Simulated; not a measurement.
# Se4Rh3, a composed functional: a self-consistent calculation at fixed positions

Program: an electronic-structure code (development build), plane waves with its own PAW datasets. The cell is a known structure type with other elements put in, then strained and with its atoms displaced. It was generated, and needn't be a real material.

## Input

Lengths are in Å, energies in eV and positions fractional. Keys for the starting density, mixing and convergence are left out.

```yaml
crystal:
  lattice:
    - [0.009725, 3.68098, 0.005961]
    - [6.212192, -1.824076, 0.003818]
    - [3.006086, -0.001078, -5.61904]
  atoms:
    - { symbol: Se, position: [0.151695, 0.207041, 0.577912] }
    - { symbol: Se, position: [0.85526, 0.761601, 0.459183] }
    - { symbol: Se, position: [0.58103, 0.282775, 0.941916] }
    - { symbol: Se, position: [0.320119, 0.753288, 0.991335] }
    - { symbol: Rh, position: [0.705621, 0.421938, 0.329418] }
    - { symbol: Rh, position: [0.234979, 0.499404, 0.752342] }
    - { symbol: Rh, position: [0.959411, 0.985312, 0.975004] }
kpoints:
  mp_grid: { grid: [4, 2, 2], shift: [0, 0, 0] }
magnetization:
  spin_polarized: false
scf:
  occupations: { method: fermi_dirac }
hamiltonian:
  pseudopotentials: { kind: paw }
  xc: { preset: r2scan0, exx: 0.142 }
basis:
  ecutwfc: 500
```

## Result

The hybrid ran on the mesh above. Its free energy and density were then corrected to a 5×4×3 mesh, by adding the change that an r2SCAN run showed between the two meshes.

- Free energy: -41154.4648 eV per cell, -5879.2093 eV per atom (its zero depends on the PAW datasets)
- Valence electrons: 115
- k-points at the start of the run: 12
- Spin: not polarised

Electrons near each atom are the smooth valence density's integral over a sphere (radii in Å: Se 1.40, Rh 1.40). The spheres may overlap, only waves up to 11 Å⁻¹ are summed, and the values aren't ionic charges.

| Atom | Electrons |
|---|---|
| Se 1 | 15.48 |
| Se 2 | 15.02 |
| Se 3 | 15.63 |
| Se 4 | 15.36 |
| Rh 5 | 16.29 |
| Rh 6 | 16.73 |
| Rh 7 | 16.78 |

Long-wave Fourier components of the smooth valence density, as its integral over the cell times exp(-iG·r), in electrons:

| h k l | d, Å | Re | Im |
|---|---|---|---|
| 0 0 1 | 5.622 | 8.81 | 12.9 |
| 0 1 0 | 5.485 | -10.8 | -4.78 |
| 0 1 1 | 5.396 | 21.3 | 3.60 |
| 1 0 0 | 3.496 | 8.10 | -2.66 |
| 1 -1 0 | 3.483 | 14.8 | -6.82 |
| 0 1 -1 | 3.237 | 3.94 | 3.61 |
| 1 -1 -1 | 3.187 | 1.30 | 0.74 |
| 1 0 1 | 3.186 | 11.2 | -5.10 |
| 0 1 2 | 3.183 | 23.7 | 1.81 |
| 0 2 1 | 3.108 | 15.4 | 7.15 |
| 0 0 2 | 2.811 | 27.0 | 16.6 |
| 1 0 -1 | 2.791 | -36.0 | -10.1 |
| 1 -1 1 | 2.777 | -36.9 | 7.20 |
| 0 2 0 | 2.743 | -13.3 | 11.0 |

This state isn't known to be the ground state.
